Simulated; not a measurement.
# I2O6Li2, r2SCAN: a self-consistent calculation at fixed positions

Program: an electronic-structure code (development build), plane waves with its own PAW datasets. The cell is a slab in vacuum. It was generated, and needn't be a real material.

## Input

Lengths are in Å, energies in eV and positions fractional. Keys for the starting density, mixing and convergence are left out.

```yaml
crystal:
  lattice:
    - [5.169367, 0.0, 0.0]
    - [0.210597, 5.296684, 0.0]
    - [0.0, 0.0, 20.43748697]
  atoms:
    - { symbol: I, position: [0.225482, 0.67853, 0.57010119] }
    - { symbol: I, position: [0.739196, 0.701066, 0.41590241] }
    - { symbol: O, position: [0.956103, 0.406585, 0.41927196] }
    - { symbol: O, position: [0.534585, 0.573342, 0.49523101] }
    - { symbol: O, position: [0.021234, 0.389727, 0.58409759] }
    - { symbol: O, position: [0.492935, 0.104327, 0.57427911] }
    - { symbol: O, position: [0.984773, 0.875856, 0.48997943] }
    - { symbol: O, position: [0.528056, 0.082298, 0.41826255] }
    - { symbol: Li, position: [0.260704, 0.161256, 0.49209844] }
    - { symbol: Li, position: [0.766303, 0.234311, 0.49363985] }
kpoints:
  mp_grid: { grid: [4, 4, 1], shift: [0.5, 0.5, 0.0] }
magnetization:
  spin_polarized: false
scf:
  occupations: { method: fermi_dirac }
  lower_state_search: "off"
hamiltonian:
  pseudopotentials: { kind: paw }
  xc: r2scan
efield:
  axis: 3
  dipole_correction: true
  amplitude: -0.108
basis:
  ecutwfc: 500
```

## Result

- Free energy: -18862.9774 eV per cell, -1886.2977 eV per atom (its zero depends on the PAW datasets)
- Energy extrapolated to zero smearing: -18862.8568 eV per cell
- Valence electrons: 76
- k-points at the start of the run: 8
- Spin: not polarised

Electrons near each atom are the smooth valence density's integral over a sphere (radii in Å: I 1.40, O 0.95, Li 1.40). The spheres may overlap, only waves up to 11 Å⁻¹ are summed, and the values aren't ionic charges.

| Atom | Electrons |
|---|---|
| I 1 | 14.90 |
| I 2 | 15.11 |
| O 3 | 5.63 |
| O 4 | 5.55 |
| O 5 | 5.52 |
| O 6 | 5.34 |
| O 7 | 5.51 |
| O 8 | 5.45 |
| Li 9 | 2.92 |
| Li 10 | 3.06 |

Long-wave Fourier components of the smooth valence density, as the integral over the cell of the density times exp(-iG·r), in electrons:

| h k l | d, Å | Re | Im |
|---|---|---|---|
| 0 0 1 | 20.438 | -68.3 | -2.23 |
| 0 0 2 | 10.219 | 47.8 | 3.34 |
| 0 0 3 | 6.812 | -21.1 | -2.83 |
| 0 1 0 | 5.297 | -9.03 | 14.3 |
| 1 0 0 | 5.165 | 0.95 | 3.38 |
| 0 1 1 | 5.127 | 9.65 | -13.7 |
| 0 1 -1 | 5.127 | 5.94 | -11.9 |
| 0 0 4 | 5.109 | -3.76 | 1.01 |
| 1 0 1 | 5.008 | 13.2 | -1.12 |
| 1 0 -1 | 5.008 | -14.7 | -4.08 |
| 0 1 2 | 4.702 | -7.27 | 10.6 |
| 0 1 -2 | 4.702 | -1.73 | 7.35 |
| 1 0 2 | 4.610 | -23.6 | -1.68 |
| 1 0 -2 | 4.610 | 24.2 | 3.00 |

This state isn't known to be the ground state.
